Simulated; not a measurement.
# K3Sb, PBE: a self-consistent calculation at fixed positions

Program: an electronic-structure code (development build), plane waves with its own PAW datasets. The cell matches entry 1539468 of the Crystallography Open Database, at 1.003 times its volume per atom.

## Input

Lengths are in Å, energies in eV and positions fractional. Keys for the starting density, mixing and convergence are left out.

```yaml
crystal:
  lattice:
    - [0.0, 4.250943, 4.250943]
    - [4.250943, 0.0, 4.250943]
    - [4.250943, 4.250943, 0.0]
  atoms:
    - { symbol: K, position: [0.5, 0.5, 0.5] }
    - { symbol: K, position: [0.75, 0.75, 0.75] }
    - { symbol: Sb, position: [0.0, 0.0, 0.0] }
    - { symbol: K, position: [0.25, 0.25, 0.25] }
kpoints:
  mp_grid: { grid: [4, 4, 4], shift: [0.0, 0.0, 0.0] }
magnetization:
  spin_polarized: false
scf:
  occupations: { method: fermi_dirac }
  lower_state_search: "off"
hamiltonian:
  pseudopotentials: { kind: paw }
  xc: pbe
basis:
  ecutwfc: 420
```

## Result

- Free energy: -11099.3959 eV per cell, -2774.8490 eV per atom (its zero depends on the PAW datasets)
- Energy extrapolated to zero smearing: -11099.3935 eV per cell
- Valence electrons: 42
- k-points at the start of the run: 8
- Spin: not polarised

Electrons near each atom are the smooth valence density's integral over a sphere (radii in Å: K 1.40, Sb 1.40). The spheres may overlap, only waves up to 11 Å⁻¹ are summed, and the values aren't ionic charges.

| Atom | Electrons |
|---|---|
| K 1 | 7.82 |
| K 2 | 7.85 |
| Sb 3 | 13.06 |
| K 4 | 7.85 |

Long-wave Fourier components of the smooth valence density, as its integral over the cell times exp(-iG·r), in electrons:

| h k l | d, Å | Re | Im |
|---|---|---|---|
| 1 1 1 | 4.909 | 5.46 | 0.00 |
| 0 0 1 | 4.909 | 5.46 | 0.00 |
| 0 1 0 | 4.909 | 5.46 | 0.00 |
| 1 0 0 | 4.909 | 5.46 | 0.00 |
| 0 1 1 | 4.251 | 4.91 | 0.00 |
| 1 0 1 | 4.251 | 4.91 | 0.00 |
| 1 1 0 | 4.251 | 4.91 | 0.00 |
| 1 1 2 | 3.006 | 23.9 | 0.00 |
| 1 2 1 | 3.006 | 23.9 | 0.00 |
| 1 -1 0 | 3.006 | 23.9 | 0.00 |
| 2 1 1 | 3.006 | 23.9 | 0.00 |
| 0 1 -1 | 3.006 | 23.9 | 0.00 |
| 1 0 -1 | 3.006 | 23.9 | 0.00 |
| 0 1 2 | 2.563 | 3.22 | 0.00 |

This state isn't known to be the ground state.
